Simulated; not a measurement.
# Gd4Si4, PBE +U: a self-consistent calculation at fixed positions

Program: an electronic-structure code (development build), plane waves with its own PAW datasets. The cell is strained, with displaced atoms. It was generated, and needn't be a real material.

## Input

Lengths are in Å, energies in eV and positions fractional. Keys for the starting density, mixing and convergence are left out.

```yaml
crystal:
  lattice:
    - [8.116477, 0.063297, -0.022668]
    - [0.030628, 3.960602, -0.001914]
    - [-0.016356, -0.002855, 5.950767]
  atoms:
    - { symbol: Gd, position: [0.179377, 0.234803, 0.391953], spin: 7.0 }
    - { symbol: Gd, position: [0.321494, 0.763773, 0.874537], spin: 7.0 }
    - { symbol: Gd, position: [0.683153, 0.227976, 0.113028], spin: 7.0 }
    - { symbol: Gd, position: [0.821391, 0.739838, 0.617539], spin: 7.0 }
    - { symbol: Si, position: [0.536995, 0.247804, 0.630512], spin: 0.0 }
    - { symbol: Si, position: [0.970378, 0.749173, 0.122196], spin: 0.0 }
    - { symbol: Si, position: [0.030156, 0.222898, 0.873002], spin: 0.0 }
    - { symbol: Si, position: [0.466036, 0.73757, 0.366533], spin: 0.0 }
kpoints:
  mp_grid: { grid: [3, 5, 3], shift: [0.5, 0.0, 0.0] }
magnetization:
  spin_polarized: true
scf:
  occupations: { method: fermi_dirac }
hamiltonian:
  pseudopotentials: { kind: paw }
  xc: pbe
  hubbard:
    projectors: all-electron-ortho-atomic
    sites: [{ species: Gd, l: f, u_eff: 6.72 }]
basis:
  ecutwfc: 420
```

## Result

- Free energy: -39877.6863 eV per cell, -4984.7108 eV per atom (its zero depends on the PAW datasets)
- Energy extrapolated to zero smearing: -39877.5968 eV per cell
- Valence electrons: 88
- k-points at the start of the run: 23
- Spin: collinear
- Total spin moment of the cell: about 29.5 μB

Electrons near each atom are the smooth valence density's integral over a sphere (radii in Å: Gd 1.40, Si 1.40). The spheres may overlap, only waves up to 11 Å⁻¹ are summed, and the values aren't ionic charges. The spin moments are the program's own, from other spheres that don't overlap.

| Atom | Electrons | Spin moment, μB |
|---|---|---|
| Gd 1 | 15.67 | 7.16 |
| Gd 2 | 15.68 | 7.14 |
| Gd 3 | 15.67 | 7.14 |
| Gd 4 | 15.68 | 7.15 |
| Si 5 | 3.30 | -0.04 |
| Si 6 | 3.33 | -0.04 |
| Si 7 | 3.35 | -0.04 |
| Si 8 | 3.28 | -0.04 |

Long-wave Fourier components of the smooth valence density, as its integral over the cell times exp(-iG·r), in electrons:

| h k l | d, Å | Re | Im |
|---|---|---|---|
| 1 0 0 | 8.116 | 0.39 | 0.22 |
| 0 0 1 | 5.951 | -0.63 | 1.60 |
| 1 0 -1 | 4.812 | -11.8 | 1.48 |
| 1 0 1 | 4.786 | -10.4 | 1.10 |
| 2 0 0 | 4.058 | -25.4 | 0.48 |
| 0 1 0 | 3.960 | 3.48 | 0.14 |
| 1 1 0 | 3.581 | -0.39 | -1.41 |
| 1 -1 0 | 3.538 | -0.71 | -0.90 |
| 2 0 -1 | 3.361 | 21.9 | 0.54 |
| 2 0 1 | 3.344 | -21.3 | -0.16 |
| 0 1 -1 | 3.298 | 27.3 | 1.12 |
| 0 1 1 | 3.296 | -23.7 | -1.25 |
| 1 1 -1 | 3.073 | 25.5 | 1.93 |
| 1 1 1 | 3.064 | 28.2 | 1.48 |

This state isn't known to be the ground state.
